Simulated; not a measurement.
# S8Cr5K, PBE: a self-consistent calculation at fixed positions

Program: an electronic-structure code (development build), plane waves with its own PAW datasets. The cell matches entry 1537445 of the Crystallography Open Database, at 0.988 times its volume per atom.

## Input

Lengths are in Å, energies in eV and positions fractional. Keys for the starting density, mixing and convergence are left out.

```yaml
crystal:
  lattice:
    - [0.0, 3.433238, 0.0]
    - [8.863471, -1.716619, 0.0]
    - [2.216445, 0.0, -8.271873]
  atoms:
    - { symbol: S, position: [0.0849, 0.1698, 0.1769] }
    - { symbol: S, position: [0.9151, 0.8302, 0.8231] }
    - { symbol: S, position: [0.239, 0.478, 0.843] }
    - { symbol: S, position: [0.761, 0.522, 0.157] }
    - { symbol: Cr, position: [0.0, 0.0, 0.0] }
    - { symbol: Cr, position: [0.3428, 0.6856, 0.9783] }
    - { symbol: Cr, position: [0.6572, 0.3144, 0.0217] }
    - { symbol: Cr, position: [0.2945, 0.589, 0.3372] }
    - { symbol: Cr, position: [0.7055, 0.411, 0.6628] }
    - { symbol: S, position: [0.5754, 0.1508, 0.8437] }
    - { symbol: S, position: [0.4246, 0.8492, 0.1563] }
    - { symbol: S, position: [0.1685, 0.337, 0.51] }
    - { symbol: S, position: [0.8315, 0.663, 0.49] }
    - { symbol: K, position: [0.5, 0.0, 0.5] }
kpoints:
  mp_grid: { grid: [5, 2, 2], shift: [0.0, 0.5, 0.0] }
magnetization:
  spin_polarized: false
scf:
  occupations: { method: fermi_dirac }
  lower_state_search: "off"
hamiltonian:
  pseudopotentials: { kind: paw }
  xc: pbe
basis:
  ecutwfc: 420
```

## Result

- Free energy: -25650.6716 eV per cell, -1832.1908 eV per atom (its zero depends on the PAW datasets)
- Energy extrapolated to zero smearing: -25650.3168 eV per cell
- Valence electrons: 127
- k-points at the start of the run: 10
- Spin: not polarised

Electrons near each atom are the smooth valence density's integral over a sphere (radii in Å: S 1.32, Cr 1.40, K 1.40). The spheres may overlap, only waves up to 11 Å⁻¹ are summed, and the values aren't ionic charges.

| Atom | Electrons |
|---|---|
| S 1 | 5.40 |
| S 2 | 5.40 |
| S 3 | 5.42 |
| S 4 | 5.42 |
| Cr 5 | 13.59 |
| Cr 6 | 13.52 |
| Cr 7 | 13.52 |
| Cr 8 | 13.53 |
| Cr 9 | 13.53 |
| S 10 | 5.47 |
| S 11 | 5.47 |
| S 12 | 5.40 |
| S 13 | 5.40 |
| K 14 | 7.83 |

Long-wave Fourier components of the smooth valence density, as its integral over the cell times exp(-iG·r), in electrons:

| h k l | d, Å | Re | Im |
|---|---|---|---|
| 0 1 0 | 8.562 | -16.2 | 0.00 |
| 0 0 1 | 8.272 | 23.3 | 0.00 |
| 0 1 1 | 6.909 | 20.6 | 0.00 |
| 0 1 -1 | 5.303 | 2.61 | 0.00 |
| 0 2 1 | 4.281 | -28.0 | 0.00 |
| 0 2 0 | 4.281 | 8.98 | 0.00 |
| 0 1 2 | 4.171 | -2.91 | 0.00 |
| 0 0 2 | 4.136 | 25.5 | 0.00 |
| 0 2 2 | 3.455 | 16.4 | 0.00 |
| 0 2 -1 | 3.454 | 4.96 | 0.00 |
| 0 1 -2 | 3.396 | 25.7 | 0.00 |
| 1 0 0 | 3.366 | -8.70 | 0.00 |
| 1 -1 0 | 3.366 | -8.70 | 0.00 |
| 1 0 1 | 3.175 | -9.46 | 0.00 |

This state isn't known to be the ground state.
